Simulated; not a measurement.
# F4Bi2Tl2, BLYP: a self-consistent calculation at fixed positions

Program: an electronic-structure code (development build), plane waves with its own PAW datasets. The cell is a known structure type with other elements put in, at an estimated volume. It was generated, and needn't be a real material.

## Input

Lengths are in Å, energies in eV and positions fractional. Keys for the starting density, mixing and convergence are left out.

```yaml
crystal:
  lattice:
    - [3.760147, 0.0, 0.0]
    - [0.0, 4.048005, 0.0]
    - [0.0, 0.0, 10.794679]
  atoms:
    - { symbol: F, position: [0.0, 0.5, 0.272] }
    - { symbol: F, position: [0.5, 0.5, 0.772] }
    - { symbol: F, position: [0.0, 0.5, 0.728] }
    - { symbol: F, position: [0.5, 0.5, 0.228] }
    - { symbol: Bi, position: [0.0, 0.0, 0.0] }
    - { symbol: Bi, position: [0.5, 0.0, 0.5] }
    - { symbol: Tl, position: [0.5, 0.5, 0.0] }
    - { symbol: Tl, position: [0.0, 0.5, 0.5] }
kpoints:
  mp_grid: { grid: [5, 5, 2], shift: [0.0, 0.0, 0.5] }
magnetization:
  spin_polarized: false
scf:
  occupations: { method: fermi_dirac }
  lower_state_search: "off"
hamiltonian:
  pseudopotentials: { kind: paw }
  xc: blyp
basis:
  ecutwfc: 420
```

## Result

- Free energy: -51026.4849 eV per cell, -6378.3106 eV per atom (its zero depends on the PAW datasets)
- Energy extrapolated to zero smearing: -51026.3814 eV per cell
- Valence electrons: 84
- k-points at the start of the run: 9
- Spin: not polarised

Electrons near each atom are the smooth valence density's integral over a sphere (radii in Å: F 0.96, Bi 1.40, Tl 1.40). The spheres may overlap, only waves up to 11 Å⁻¹ are summed, and the values aren't ionic charges.

| Atom | Electrons |
|---|---|
| F 1 | 6.54 |
| F 2 | 6.54 |
| F 3 | 6.54 |
| F 4 | 6.54 |
| Bi 5 | 12.96 |
| Bi 6 | 12.96 |
| Tl 7 | 11.50 |
| Tl 8 | 11.50 |

Long-wave Fourier components of the smooth valence density, as its integral over the cell times exp(-iG·r), in electrons:

| h k l | d, Å | Re | Im |
|---|---|---|---|
| 0 0 2 | 5.397 | 19.1 | 0.00 |
| 0 1 0 | 4.048 | -22.0 | 0.00 |
| 1 0 1 | 3.551 | -1.01 | 0.00 |
| 1 0 -1 | 3.551 | -1.01 | 0.00 |
| 0 1 2 | 3.238 | 23.8 | 0.00 |
| 0 1 -2 | 3.238 | 23.8 | 0.00 |
| 0 0 4 | 2.699 | 44.2 | 0.00 |
| 1 1 1 | 2.669 | 28.5 | 0.00 |
| 1 1 -1 | 2.669 | 28.5 | 0.00 |
| 1 -1 1 | 2.669 | 28.5 | 0.00 |
| 1 -1 -1 | 2.669 | 28.5 | 0.00 |
| 1 0 3 | 2.600 | 9.79 | 0.00 |
| 1 0 -3 | 2.600 | 9.79 | 0.00 |
| 0 1 4 | 2.245 | -13.4 | 0.00 |

This state isn't known to be the ground state.
